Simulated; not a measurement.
# Tl3Y3Mg3, r2SCAN: a self-consistent calculation at fixed positions

Program: an electronic-structure code (development build), plane waves with its own PAW datasets. The cell is strained, with displaced atoms. It was generated, and needn't be a real material.

## Input

Lengths are in Å, energies in eV and positions fractional. Keys for the starting density, mixing and convergence are left out.

```yaml
crystal:
  lattice:
    - [3.778711, 6.499702, -0.022777]
    - [-3.751612, 6.484056, -0.020183]
    - [-0.001589, -0.015198, 4.570075]
  atoms:
    - { symbol: Tl, position: [0.33293, 0.34678, 0.519781] }
    - { symbol: Tl, position: [0.684997, 0.647913, 0.482031] }
    - { symbol: "Y", position: [0.573309, 0.43959, 0.991713] }
    - { symbol: "Y", position: [0.421272, 0.999142, 0.027911] }
    - { symbol: "Y", position: [0.980105, 0.556797, 0.032531] }
    - { symbol: Tl, position: [0.009245, 0.999206, 0.00919] }
    - { symbol: Mg, position: [0.249213, 0.742265, 0.483668] }
    - { symbol: Mg, position: [0.729419, 0.005476, 0.487224] }
    - { symbol: Mg, position: [0.012112, 0.247948, 0.49458] }
kpoints:
  mp_grid: { grid: [3, 3, 4], shift: [0.0, 0.5, 0.0] }
magnetization:
  spin_polarized: false
scf:
  occupations: { method: cold, width: 0.0382 }
  lower_state_search: "off"
hamiltonian:
  pseudopotentials: { kind: paw }
  xc: r2scan
basis:
  ecutwfc: 500
```

## Result

- Free energy: -51737.4891 eV per cell, -5748.6099 eV per atom (its zero depends on the PAW datasets)
- Energy extrapolated to zero smearing: -51737.4890 eV per cell
- Valence electrons: 102
- k-points at the start of the run: 19
- Spin: not polarised

Electrons near each atom are the smooth valence density's integral over a sphere (radii in Å: Tl 1.40, Y 1.40, Mg 1.40). The spheres may overlap, only waves up to 11 Å⁻¹ are summed, and the values aren't ionic charges.

| Atom | Electrons |
|---|---|
| Tl 1 | 11.59 |
| Tl 2 | 11.65 |
| Y 3 | 8.80 |
| Y 4 | 8.77 |
| Y 5 | 8.83 |
| Tl 6 | 11.49 |
| Mg 7 | 8.98 |
| Mg 8 | 8.94 |
| Mg 9 | 9.02 |

Long-wave Fourier components of the smooth valence density, as the integral over the cell of the density times exp(-iG·r), in electrons:

| h k l | d, Å | Re | Im |
|---|---|---|---|
| 1 0 0 | 6.526 | 1.92 | -0.01 |
| 0 1 0 | 6.502 | -1.08 | -0.64 |
| 1 1 0 | 6.492 | 0.65 | -2.72 |
| 0 0 1 | 4.570 | -12.1 | -4.75 |
| 1 -1 0 | 3.765 | 10.1 | 3.08 |
| 2 1 0 | 3.759 | 8.96 | -10.4 |
| 1 0 -1 | 3.750 | 3.19 | 1.82 |
| 1 1 -1 | 3.749 | 6.25 | -4.73 |
| 1 2 0 | 3.745 | 10.1 | 6.46 |
| 0 1 -1 | 3.744 | 2.71 | 1.69 |
| 1 0 1 | 3.736 | 5.30 | -1.09 |
| 0 1 1 | 3.734 | 8.17 | -0.96 |
| 1 1 1 | 3.725 | 2.91 | -1.80 |
| 2 0 0 | 3.263 | 3.31 | -1.30 |

This state isn't known to be the ground state.
